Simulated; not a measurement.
# Re2As2O8, r2SCAN: a self-consistent calculation at fixed positions

Program: an electronic-structure code (development build), plane waves with its own PAW datasets. The cell is a known structure type with other elements put in, then strained and with its atoms displaced. It was generated, and needn't be a real material.

## Input

Lengths are in Å, energies in eV and positions fractional. Keys for the starting density, mixing and convergence are left out.

```yaml
crystal:
  lattice:
    - [0.03406, 4.844656, 0.021602]
    - [4.836747, 0.03406, -0.080995]
    - [2.528675, 2.414482, -5.373243]
  atoms:
    - { symbol: Re, position: [0.496948, 0.509927, 0.992848] }
    - { symbol: Re, position: [0.251966, 0.741805, 0.500884] }
    - { symbol: As, position: [0.003758, 0.993878, 0.003472] }
    - { symbol: As, position: [0.748191, 0.247437, 0.498695] }
    - { symbol: O, position: [0.237056, 0.306949, 0.845179] }
    - { symbol: O, position: [0.034904, 0.175989, 0.342566] }
    - { symbol: O, position: [0.922617, 0.866615, 0.847376] }
    - { symbol: O, position: [0.610115, 0.472629, 0.339923] }
    - { symbol: O, position: [0.523303, 0.958636, 0.669144] }
    - { symbol: O, position: [0.713163, 0.080369, 0.154039] }
    - { symbol: O, position: [0.828161, 0.374062, 0.662156] }
    - { symbol: O, position: [0.117781, 0.764414, 0.175189] }
kpoints:
  mp_grid: { grid: [4, 4, 4], shift: [0.5, 0.5, 0.5] }
magnetization:
  spin_polarized: false
scf:
  occupations: { method: fermi_dirac }
  lower_state_search: "off"
hamiltonian:
  pseudopotentials: { kind: paw }
  xc: r2scan
basis:
  ecutwfc: 500
```

## Result

- Free energy: -36017.4240 eV per cell, -3001.4520 eV per atom (its zero depends on the PAW datasets)
- Energy extrapolated to zero smearing: -36017.3434 eV per cell
- Valence electrons: 108
- k-points at the start of the run: 32
- Spin: not polarised

Electrons near each atom are the smooth valence density's integral over a sphere (radii in Å: Re 1.40, As 1.40, O 0.95). The spheres may overlap, only waves up to 11 Å⁻¹ are summed, and the values aren't ionic charges.

| Atom | Electrons |
|---|---|
| Re 1 | 12.99 |
| Re 2 | 12.96 |
| As 3 | 19.61 |
| As 4 | 19.99 |
| O 5 | 5.96 |
| O 6 | 6.09 |
| O 7 | 6.04 |
| O 8 | 6.11 |
| O 9 | 6.13 |
| O 10 | 6.03 |
| O 11 | 5.98 |
| O 12 | 6.15 |

Long-wave Fourier components of the smooth valence density, as its integral over the cell times exp(-iG·r), in electrons:

| h k l | d, Å | Re | Im |
|---|---|---|---|
| 0 0 1 | 5.341 | 0.31 | 0.08 |
| 0 1 1 | 4.462 | 6.75 | 7.02 |
| 1 0 0 | 4.428 | 6.87 | 7.00 |
| 1 0 1 | 4.396 | 6.64 | -8.05 |
| 0 1 0 | 4.349 | 5.96 | -6.22 |
| 1 1 1 | 3.447 | -0.60 | -1.24 |
| 1 -1 0 | 3.398 | -0.21 | 1.48 |
| 1 1 2 | 2.920 | 36.3 | 0.73 |
| 0 1 2 | 2.915 | 4.67 | -6.33 |
| 1 -1 -1 | 2.908 | 38.6 | -0.10 |
| 1 0 -1 | 2.882 | 5.14 | -3.72 |
| 1 1 0 | 2.873 | 37.5 | 1.91 |
| 1 0 2 | 2.856 | 5.51 | 3.50 |
| 1 -1 1 | 2.828 | 35.5 | -0.56 |

This state isn't known to be the ground state.
